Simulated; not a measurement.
# Tl2MnSnF4C, r2SCAN: a self-consistent calculation at fixed positions

Program: an electronic-structure code (development build), plane waves with its own PAW datasets. The cell is a crystal's, with a point defect. It was generated, and needn't be a real material.

## Input

Lengths are in Å, energies in eV and positions fractional. Keys for the starting density, mixing and convergence are left out.

```yaml
crystal:
  lattice:
    - [-3.708678, 3.663654, 3.09974]
    - [3.748436, -3.656467, 3.138462]
    - [3.695359, 3.643147, -3.091195]
  atoms:
    - { symbol: Tl, position: [0.4958, 0.990148, 0.476425] }
    - { symbol: Tl, position: [0.011598, 0.50766, 0.49866] }
    - { symbol: Mn, position: [0.491332, 0.495406, 0.014545] }
    - { symbol: Sn, position: [0.996239, 0.010645, 0.015321] }
    - { symbol: F, position: [0.403042, 0.419972, 0.369163] }
    - { symbol: F, position: [0.561025, 0.919772, 0.99342] }
    - { symbol: F, position: [0.042611, 0.045527, 0.625281] }
    - { symbol: F, position: [0.939595, 0.560167, 0.978796] }
    - { symbol: C, position: [0.763749, 0.77773, 0.531182] }
kpoints:
  mp_grid: { grid: [4, 4, 4], shift: [0.5, 0.0, 0.0] }
magnetization:
  spin_polarized: false
scf:
  occupations: { method: fermi_dirac, width: 0.1175 }
  lower_state_search: "off"
hamiltonian:
  pseudopotentials: { kind: paw }
  xc: r2scan
basis:
  ecutwfc: 500
```

## Result

- Free energy: -36339.7747 eV per cell, -4037.7527 eV per atom (its zero depends on the PAW datasets)
- Energy extrapolated to zero smearing: -36339.6466 eV per cell
- Valence electrons: 87
- k-points at the start of the run: 32
- Spin: not polarised

Electrons near each atom are the smooth valence density's integral over a sphere (radii in Å: Tl 1.40, Mn 1.40, Sn 1.40, F 0.96, C 1.06). The spheres may overlap, only waves up to 11 Å⁻¹ are summed, and the values aren't ionic charges.

| Atom | Electrons |
|---|---|
| Tl 1 | 11.19 |
| Tl 2 | 11.16 |
| Mn 3 | 13.71 |
| Sn 4 | 11.96 |
| F 5 | 6.69 |
| F 6 | 6.65 |
| F 7 | 6.78 |
| F 8 | 6.63 |
| C 9 | 3.60 |

Long-wave Fourier components of the smooth valence density, as its integral over the cell times exp(-iG·r), in electrons:

| h k l | d, Å | Re | Im |
|---|---|---|---|
| 1 -1 0 | 5.224 | 11.1 | 3.61 |
| 0 0 1 | 5.205 | 4.45 | -2.32 |
| 0 1 0 | 4.811 | -1.25 | 3.87 |
| 1 0 -1 | 4.751 | -0.22 | -4.37 |
| 1 0 0 | 4.750 | -0.73 | 1.30 |
| 0 1 -1 | 4.739 | -0.98 | -3.08 |
| 1 -1 -1 | 3.722 | 17.5 | 1.60 |
| 1 -1 1 | 3.653 | 18.9 | -0.65 |
| 1 1 -1 | 3.119 | 13.5 | -1.74 |
| 1 -2 0 | 2.944 | -0.39 | 14.0 |
| 0 1 1 | 2.940 | -4.83 | 9.77 |
| 2 -1 -1 | 2.919 | -2.53 | -15.1 |
| 1 -2 1 | 2.910 | -1.76 | 19.0 |
| 1 0 -2 | 2.910 | -3.53 | 15.1 |

This state isn't known to be the ground state.
